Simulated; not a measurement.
# DyAu, a composed functional: a self-consistent calculation at fixed positions

Program: an electronic-structure code (development build), plane waves with its own PAW datasets. The cell is a known structure type with other elements put in, at an estimated volume. It was generated, and needn't be a real material.

## Input

Lengths are in Å, energies in eV and positions fractional. Keys for the starting density, mixing and convergence are left out.

```yaml
crystal:
  lattice:
    - [0.0, 2.754444, 2.754444]
    - [2.754444, 0.0, 2.754444]
    - [2.754444, 2.754444, 0.0]
  atoms:
    - { symbol: Dy, position: [0.0, 0.0, 0.0] }
    - { symbol: Au, position: [0.5, 0.5, 0.5] }
kpoints:
  mp_grid: { grid: [6, 6, 6], shift: [0.0, 0.0, 0.0] }
magnetization:
  spin_polarized: false
scf:
  occupations: { method: fermi_dirac }
  lower_state_search: "off"
hamiltonian:
  pseudopotentials: { kind: paw }
  xc:
    exchange: { pbe: { weight: 1.0, kappa: 1.066, mu: 0.1449 } }
    correlation: pbe
basis:
  ecutwfc: 420
```

## Result

- Free energy: -23542.0133 eV per cell, -11771.0066 eV per atom (its zero depends on the PAW datasets)
- Energy extrapolated to zero smearing: -23541.6379 eV per cell
- Valence electrons: 39
- k-points at the start of the run: 16
- Spin: not polarised

Electrons near each atom are the smooth valence density's integral over a sphere (radii in Å: Dy 1.40, Au 1.40). The spheres may overlap, only waves up to 11 Å⁻¹ are summed, and the values aren't ionic charges.

| Atom | Electrons |
|---|---|
| Dy 1 | 18.18 |
| Au 2 | 18.12 |

Long-wave Fourier components of the smooth valence density, as the integral over the cell of the density times exp(-iG·r), in electrons:

| h k l | d, Å | Re | Im |
|---|---|---|---|
| 0 0 1 | 3.181 | 0.92 | 0.00 |
| 0 1 0 | 3.181 | 0.92 | 0.00 |
| 1 0 0 | 3.181 | 0.92 | 0.00 |
| 1 1 1 | 3.181 | 0.92 | 0.00 |
| 0 1 1 | 2.754 | 22.6 | 0.00 |
| 1 0 1 | 2.754 | 22.6 | 0.00 |
| 1 1 0 | 2.754 | 22.6 | 0.00 |
| 0 1 -1 | 1.948 | 15.1 | 0.00 |
| 1 0 -1 | 1.948 | 15.1 | 0.00 |
| 1 1 2 | 1.948 | 15.1 | 0.00 |
| 1 -1 0 | 1.948 | 15.1 | 0.00 |
| 1 2 1 | 1.948 | 15.1 | 0.00 |
| 2 1 1 | 1.948 | 15.1 | 0.00 |
| 0 1 2 | 1.661 | 1.81 | 0.00 |

This state isn't known to be the ground state. Spin polarisation was switched off, and a magnetic state may lie much lower.
